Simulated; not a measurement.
# K4Co2F10, a composed functional: a self-consistent calculation at fixed positions

Program: an electronic-structure code (development build), plane waves with its own PAW datasets. The cell is a known structure type with other elements put in, at an estimated volume. It was generated, and needn't be a real material.

## Input

Lengths are in Å, energies in eV and positions fractional. Keys for the starting density, mixing and convergence are left out.

```yaml
crystal:
  lattice:
    - [0.0, 5.660063, 0.0]
    - [6.464813, -2.830031, 0.0]
    - [3.416738, 0.0, -6.361253]
  atoms:
    - { symbol: K, position: [0.4773, 0.9546, 0.2484] }
    - { symbol: K, position: [0.5227, 0.0454, 0.7516] }
    - { symbol: K, position: [0.1661, 0.3322, 0.2303] }
    - { symbol: K, position: [0.8339, 0.6678, 0.7697] }
    - { symbol: Co, position: [0.1876, 0.3752, 0.7189] }
    - { symbol: Co, position: [0.8124, 0.6248, 0.2811] }
    - { symbol: F, position: [0.5, 0.5, 0.5] }
    - { symbol: F, position: [0.0, 0.5, 0.5] }
    - { symbol: F, position: [0.0571, 0.1142, 0.6723] }
    - { symbol: F, position: [0.9429, 0.8858, 0.3277] }
    - { symbol: F, position: [0.3397, 0.6794, 0.6931] }
    - { symbol: F, position: [0.6603, 0.3206, 0.3069] }
    - { symbol: F, position: [0.3772, 0.2808, 0.9096] }
    - { symbol: F, position: [0.0964, 0.7192, 0.0904] }
    - { symbol: F, position: [0.6228, 0.7192, 0.0904] }
    - { symbol: F, position: [0.9036, 0.2808, 0.9096] }
kpoints:
  mp_grid: { grid: [4, 3, 3], shift: [0.0, 0.0, 0.5] }
magnetization:
  spin_polarized: false
scf:
  occupations: { method: cold, width: 0.0492 }
  lower_state_search: "off"
hamiltonian:
  pseudopotentials: { kind: paw }
  xc: { exchange: { rpbe: 0.17, b88: 0.83 }, correlation: pbesol }
total_charge: -1
basis:
  ecutwfc: 420
```

## Result

- Free energy: -24576.6813 eV per cell, -1536.0426 eV per atom (its zero depends on the PAW datasets)
- Energy extrapolated to zero smearing: -24576.6783 eV per cell
- Valence electrons: 141
- k-points at the start of the run: 19
- Spin: not polarised

Electrons near each atom are the smooth valence density's integral over a sphere (radii in Å: K 1.40, Co 1.39, F 0.96). The spheres may overlap, only waves up to 11 Å⁻¹ are summed, and the values aren't ionic charges.

| Atom | Electrons |
|---|---|
| K 1 | 7.86 |
| K 2 | 7.86 |
| K 3 | 7.86 |
| K 4 | 7.86 |
| Co 5 | 17.86 |
| Co 6 | 17.86 |
| F 7 | 6.74 |
| F 8 | 6.74 |
| F 9 | 6.73 |
| F 10 | 6.73 |
| F 11 | 6.73 |
| F 12 | 6.73 |
| F 13 | 6.75 |
| F 14 | 6.75 |
| F 15 | 6.75 |
| F 16 | 6.75 |

Long-wave Fourier components of the smooth valence density, as its integral over the cell times exp(-iG·r), in electrons:

| h k l | d, Å | Re | Im |
|---|---|---|---|
| 0 0 1 | 6.361 | -5.70 | 0.00 |
| 0 1 1 | 5.830 | 33.0 | 0.00 |
| 0 1 0 | 5.695 | -28.9 | 0.00 |
| 1 0 0 | 5.069 | 11.2 | 0.00 |
| 1 -1 0 | 5.069 | 11.2 | 0.00 |
| 1 0 1 | 4.447 | 24.3 | 0.00 |
| 1 -1 -1 | 4.447 | 24.3 | 0.00 |
| 1 0 -1 | 3.611 | -30.0 | 0.00 |
| 1 -1 1 | 3.611 | -30.0 | 0.00 |
| 0 1 2 | 3.594 | 9.15 | 0.00 |
| 0 1 -1 | 3.499 | -12.4 | 0.00 |
| 1 1 1 | 3.408 | -8.64 | 0.00 |
| 1 -2 -1 | 3.408 | -8.64 | 0.00 |
| 0 2 1 | 3.231 | -24.5 | 0.00 |

This state isn't known to be the ground state.
